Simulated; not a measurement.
# La2Cu8P6, a composed functional: a self-consistent calculation at fixed positions

Program: an electronic-structure code (development build), plane waves with its own PAW datasets. The cell is strained, with displaced atoms. It was generated, and needn't be a real material.

## Input

Lengths are in Å, energies in eV and positions fractional. Keys for the starting density, mixing and convergence are left out.

```yaml
crystal:
  lattice:
    - [5.718487, 0.036784, 0.073673]
    - [0.036784, 5.825602, -0.004512]
    - [0.093591, -0.005732, 7.431707]
  atoms:
    - { symbol: La, position: [0.248191, 0.253007, 0.009152] }
    - { symbol: La, position: [0.821699, 0.766348, 0.987949] }
    - { symbol: Cu, position: [0.4996, 0.000183, 0.697949] }
    - { symbol: Cu, position: [0.476551, 0.482353, 0.67539] }
    - { symbol: Cu, position: [0.019021, 0.523904, 0.659513] }
    - { symbol: Cu, position: [0.990972, 0.992589, 0.674595] }
    - { symbol: Cu, position: [0.036797, 0.007114, 0.340488] }
    - { symbol: Cu, position: [0.964519, 0.516698, 0.301527] }
    - { symbol: Cu, position: [0.492853, 0.494043, 0.310571] }
    - { symbol: Cu, position: [0.505933, 0.999585, 0.320002] }
    - { symbol: P, position: [0.702958, 0.241987, 0.868785] }
    - { symbol: P, position: [0.214777, 0.757852, 0.880866] }
    - { symbol: P, position: [0.243316, 0.72968, 0.166634] }
    - { symbol: P, position: [0.754708, 0.275517, 0.161251] }
    - { symbol: P, position: [0.247627, 0.223042, 0.474366] }
    - { symbol: P, position: [0.773091, 0.72081, 0.548834] }
kpoints:
  mp_grid: { grid: [3, 3, 3], shift: [0.0, 0.0, 0.0] }
magnetization:
  spin_polarized: false
scf:
  occupations: { method: fermi_dirac }
  lower_state_search: "off"
hamiltonian:
  pseudopotentials: { kind: paw }
  xc: { exchange: rpw86, correlation: pbe }
basis:
  ecutwfc: 420
```

## Result

- Free energy: -70456.1983 eV per cell, -4403.5124 eV per atom (its zero depends on the PAW datasets)
- Energy extrapolated to zero smearing: -70456.1402 eV per cell
- Valence electrons: 204
- k-points at the start of the run: 14
- Spin: not polarised

Electrons near each atom are the smooth valence density's integral over a sphere (radii in Å: La 1.40, Cu 1.40, P 1.39). The spheres may overlap, only waves up to 11 Å⁻¹ are summed, and the values aren't ionic charges.

| Atom | Electrons |
|---|---|
| La 1 | 8.37 |
| La 2 | 8.55 |
| Cu 3 | 18.67 |
| Cu 4 | 18.61 |
| Cu 5 | 18.98 |
| Cu 6 | 18.82 |
| Cu 7 | 18.99 |
| Cu 8 | 19.02 |
| Cu 9 | 18.84 |
| Cu 10 | 18.64 |
| P 11 | 4.92 |
| P 12 | 5.20 |
| P 13 | 5.13 |
| P 14 | 5.12 |
| P 15 | 5.10 |
| P 16 | 5.11 |

Long-wave Fourier components of the smooth valence density, as its integral over the cell times exp(-iG·r), in electrons:

| h k l | d, Å | Re | Im |
|---|---|---|---|
| 0 0 1 | 7.430 | -41.6 | -1.42 |
| 0 1 0 | 5.825 | 0.30 | 1.94 |
| 1 0 0 | 5.717 | 3.40 | -4.85 |
| 0 1 -1 | 4.588 | 1.98 | -5.44 |
| 1 0 1 | 4.588 | -1.12 | 1.68 |
| 0 1 1 | 4.580 | -3.71 | 4.27 |
| 1 0 -1 | 4.476 | -2.45 | 2.34 |
| 1 1 0 | 4.106 | -6.44 | 9.90 |
| 1 -1 0 | 4.054 | 6.68 | -12.3 |
| 0 0 2 | 3.715 | -65.6 | -2.45 |
| 1 1 1 | 3.620 | -15.6 | 2.08 |
| 1 -1 1 | 3.588 | -9.46 | 3.11 |
| 1 1 -1 | 3.568 | 11.2 | 1.31 |
| 1 -1 -1 | 3.530 | 1.71 | -0.47 |

This state isn't known to be the ground state.
